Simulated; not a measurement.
# Zn2Li2, r2SCAN: a self-consistent calculation at fixed positions

Program: an electronic-structure code (development build), plane waves with its own PAW datasets. The cell matches entry 1522318 of the Crystallography Open Database, at 0.983 times its volume per atom.

## Input

Lengths are in Å, energies in eV and positions fractional. Keys for the starting density, mixing and convergence are left out.

```yaml
crystal:
  lattice:
    - [0.0, 3.098863, 3.098863]
    - [3.098863, 0.0, 3.098863]
    - [3.098863, 3.098863, 0.0]
  atoms:
    - { symbol: Zn, position: [0.5, 0.5, 0.5] }
    - { symbol: Zn, position: [0.75, 0.75, 0.75] }
    - { symbol: Li, position: [0.0, 0.0, 0.0] }
    - { symbol: Li, position: [0.25, 0.25, 0.25] }
kpoints:
  mp_grid: { grid: [5, 5, 5], shift: [0.0, 0.0, 0.0] }
magnetization:
  spin_polarized: false
scf:
  occupations: { method: fermi_dirac }
  lower_state_search: "off"
hamiltonian:
  pseudopotentials: { kind: paw }
  xc: r2scan
basis:
  ecutwfc: 500
```

## Result

- Free energy: -7062.4339 eV per cell, -1765.6085 eV per atom (its zero depends on the PAW datasets)
- Energy extrapolated to zero smearing: -7062.4094 eV per cell
- Valence electrons: 30
- k-points at the start of the run: 10
- Spin: not polarised

Electrons near each atom are the smooth valence density's integral over a sphere (radii in Å: Zn 1.40, Li 1.40). The spheres may overlap, only waves up to 11 Å⁻¹ are summed, and the values aren't ionic charges.

| Atom | Electrons |
|---|---|
| Zn 1 | 11.22 |
| Zn 2 | 11.22 |
| Li 3 | 2.73 |
| Li 4 | 2.73 |

Long-wave Fourier components of the smooth valence density, as its integral over the cell times exp(-iG·r), in electrons:

| h k l | d, Å | Re | Im |
|---|---|---|---|
| 0 0 1 | 3.578 | -7.19 | 7.19 |
| 0 1 0 | 3.578 | -7.19 | 7.19 |
| 1 0 0 | 3.578 | -7.19 | 7.19 |
| 1 1 1 | 3.578 | -7.19 | -7.19 |
| 0 1 -1 | 2.191 | 16.7 | 0.00 |
| 1 0 -1 | 2.191 | 16.7 | 0.00 |
| 1 1 2 | 2.191 | 16.7 | 0.00 |
| 1 2 1 | 2.191 | 16.7 | 0.00 |
| 1 -1 0 | 2.191 | 16.7 | 0.00 |
| 2 1 1 | 2.191 | 16.7 | 0.00 |
| 0 1 2 | 1.869 | -4.56 | -4.56 |
| 0 2 1 | 1.869 | -4.56 | -4.56 |
| 1 0 2 | 1.869 | -4.56 | -4.56 |
| 1 2 2 | 1.869 | -4.56 | 4.56 |

This state isn't known to be the ground state.
